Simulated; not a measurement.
# SbClS3Cu3, r2SCAN: a self-consistent calculation at fixed positions

Program: an electronic-structure code (development build), plane waves with its own PAW datasets. The cell is a known structure type with other elements put in, then strained and with its atoms displaced. It was generated, and needn't be a real material.

## Input

Lengths are in Å, energies in eV and positions fractional. Keys for the starting density, mixing and convergence are left out.

```yaml
crystal:
  lattice:
    - [3.759326, 2.179921, 3.314041]
    - [-3.581128, 1.927143, 3.2798]
    - [-0.129814, -4.52892, 3.555478]
  atoms:
    - { symbol: Sb, position: [0.245106, 0.23727, 0.263272], spin: 0.0 }
    - { symbol: Cl, position: [0.582797, 0.555427, 0.574508], spin: 0.0 }
    - { symbol: S, position: [0.969607, 0.461705, 0.977238], spin: 0.0 }
    - { symbol: S, position: [0.983813, 0.983643, 0.46702], spin: 0.0 }
    - { symbol: S, position: [0.461609, 0.976504, 0.973938], spin: 0.0 }
    - { symbol: Cu, position: [0.773137, 0.19406, 0.777285], spin: 1.0 }
    - { symbol: Cu, position: [0.769123, 0.773943, 0.183442], spin: 1.0 }
    - { symbol: Cu, position: [0.191914, 0.770679, 0.764572], spin: 1.0 }
kpoints:
  mp_grid: { grid: [4, 4, 3], shift: [0.0, 0.5, 0.5] }
magnetization:
  spin_polarized: true
scf:
  occupations: { method: cold, width: 0.1176 }
hamiltonian:
  pseudopotentials: { kind: paw }
  xc: r2scan
basis:
  ecutwfc: 500
```

## Result

- Free energy: -30196.1725 eV per cell, -3774.5216 eV per atom (its zero depends on the PAW datasets)
- Energy extrapolated to zero smearing: -30196.1752 eV per cell
- Valence electrons: 97
- k-points at the start of the run: 24
- Spin: collinear
- Total spin moment of the cell: about 0.7 μB

Electrons near each atom are the smooth valence density's integral over a sphere (radii in Å: Sb 1.40, Cl 1.28, S 1.32, Cu 1.40). The spheres may overlap, only waves up to 11 Å⁻¹ are summed, and the values aren't ionic charges. The spin moments are the program's own, from other spheres that don't overlap.

| Atom | Electrons | Spin moment, μB |
|---|---|---|
| Sb 1 | 13.24 | 0.01 |
| Cl 2 | 6.26 | 0.06 |
| S 3 | 5.48 | 0.05 |
| S 4 | 5.61 | 0.03 |
| S 5 | 5.46 | 0.07 |
| Cu 6 | 18.65 | 0.14 |
| Cu 7 | 18.49 | 0.11 |
| Cu 8 | 18.59 | 0.10 |

Long-wave Fourier components of the smooth valence density, as its integral over the cell times exp(-iG·r), in electrons:

| h k l | d, Å | Re | Im |
|---|---|---|---|
| 0 0 1 | 5.718 | 10.2 | 9.27 |
| 1 0 0 | 5.452 | 10.8 | 8.93 |
| 0 1 0 | 5.184 | 10.9 | 7.78 |
| 0 1 1 | 4.072 | 4.76 | 5.90 |
| 1 0 1 | 4.025 | 4.12 | 9.37 |
| 1 0 -1 | 3.871 | -0.66 | 2.78 |
| 1 1 0 | 3.858 | 5.30 | 4.46 |
| 1 -1 0 | 3.664 | -0.80 | -0.93 |
| 0 1 -1 | 3.645 | -0.14 | 2.15 |
| 1 1 1 | 3.375 | -14.3 | 54.4 |
| 1 -1 -1 | 3.160 | -10.3 | 49.7 |
| 1 1 -1 | 3.046 | -8.78 | -47.4 |
| 1 -1 1 | 3.015 | -8.79 | -46.1 |
| 0 0 2 | 2.859 | -36.6 | -1.97 |

This state isn't known to be the ground state.
